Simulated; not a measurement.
# Ga2Se4Cd, PBE: a self-consistent calculation at fixed positions

Program: an electronic-structure code (development build), plane waves with its own PAW datasets. The cell is strained, with displaced atoms. It was generated, and needn't be a real material.

## Input

Lengths are in Å, energies in eV and positions fractional. Keys for the starting density, mixing and convergence are left out.

```yaml
crystal:
  lattice:
    - [-0.019091, 5.274046, 0.003076]
    - [5.290145, -0.019091, -0.016457]
    - [2.651446, 2.624502, -5.081375]
  atoms:
    - { symbol: Ga, position: [0.771279, 0.255531, 0.473595] }
    - { symbol: Se, position: [0.34684, 0.436976, 0.737752] }
    - { symbol: Se, position: [0.575525, 0.091212, 0.269858] }
    - { symbol: Se, position: [0.900227, 0.83111, 0.743117] }
    - { symbol: Se, position: [0.13918, 0.597763, 0.310297] }
    - { symbol: Ga, position: [0.499182, 0.529223, 0.990148] }
    - { symbol: Cd, position: [0.000188, 0.015473, 0.995458] }
kpoints:
  mp_grid: { grid: [4, 4, 4], shift: [0.5, 0.5, 0.0] }
magnetization:
  spin_polarized: false
scf:
  occupations: { method: fermi_dirac }
  lower_state_search: "off"
hamiltonian:
  pseudopotentials: { kind: paw }
  xc: pbe
basis:
  ecutwfc: 420
```

## Result

- Free energy: -37697.9047 eV per cell, -5385.4150 eV per atom (its zero depends on the PAW datasets)
- Energy extrapolated to zero smearing: -37697.9047 eV per cell
- Valence electrons: 110
- k-points at the start of the run: 32
- Spin: not polarised

Electrons near each atom are the smooth valence density's integral over a sphere (radii in Å: Ga 1.40, Se 1.40, Cd 1.40). The spheres may overlap, only waves up to 11 Å⁻¹ are summed, and the values aren't ionic charges.

| Atom | Electrons |
|---|---|
| Ga 1 | 12.32 |
| Se 2 | 15.32 |
| Se 3 | 15.28 |
| Se 4 | 15.40 |
| Se 5 | 15.31 |
| Ga 6 | 12.71 |
| Cd 7 | 19.25 |

Long-wave Fourier components of the smooth valence density, as its integral over the cell times exp(-iG·r), in electrons:

| h k l | d, Å | Re | Im |
|---|---|---|---|
| 0 0 1 | 5.075 | 8.74 | 0.38 |
| 0 1 1 | 4.703 | 1.13 | 2.02 |
| 1 0 0 | 4.682 | 7.07 | 3.36 |
| 0 1 0 | 4.679 | -0.04 | -3.48 |
| 1 0 1 | 4.678 | 4.21 | -0.49 |
| 1 -1 0 | 3.748 | 12.5 | 7.72 |
| 1 1 1 | 3.721 | 13.9 | -1.32 |
| 1 -1 -1 | 3.023 | 35.2 | -41.4 |
| 1 -1 1 | 3.008 | 35.6 | 43.2 |
| 1 1 2 | 3.006 | 29.2 | -40.4 |
| 1 1 0 | 2.996 | 25.9 | 37.5 |
| 0 1 2 | 2.858 | 6.39 | -15.1 |
| 1 0 -1 | 2.849 | 0.67 | -10.9 |
| 1 0 2 | 2.846 | 7.67 | 14.2 |

This state isn't known to be the ground state.
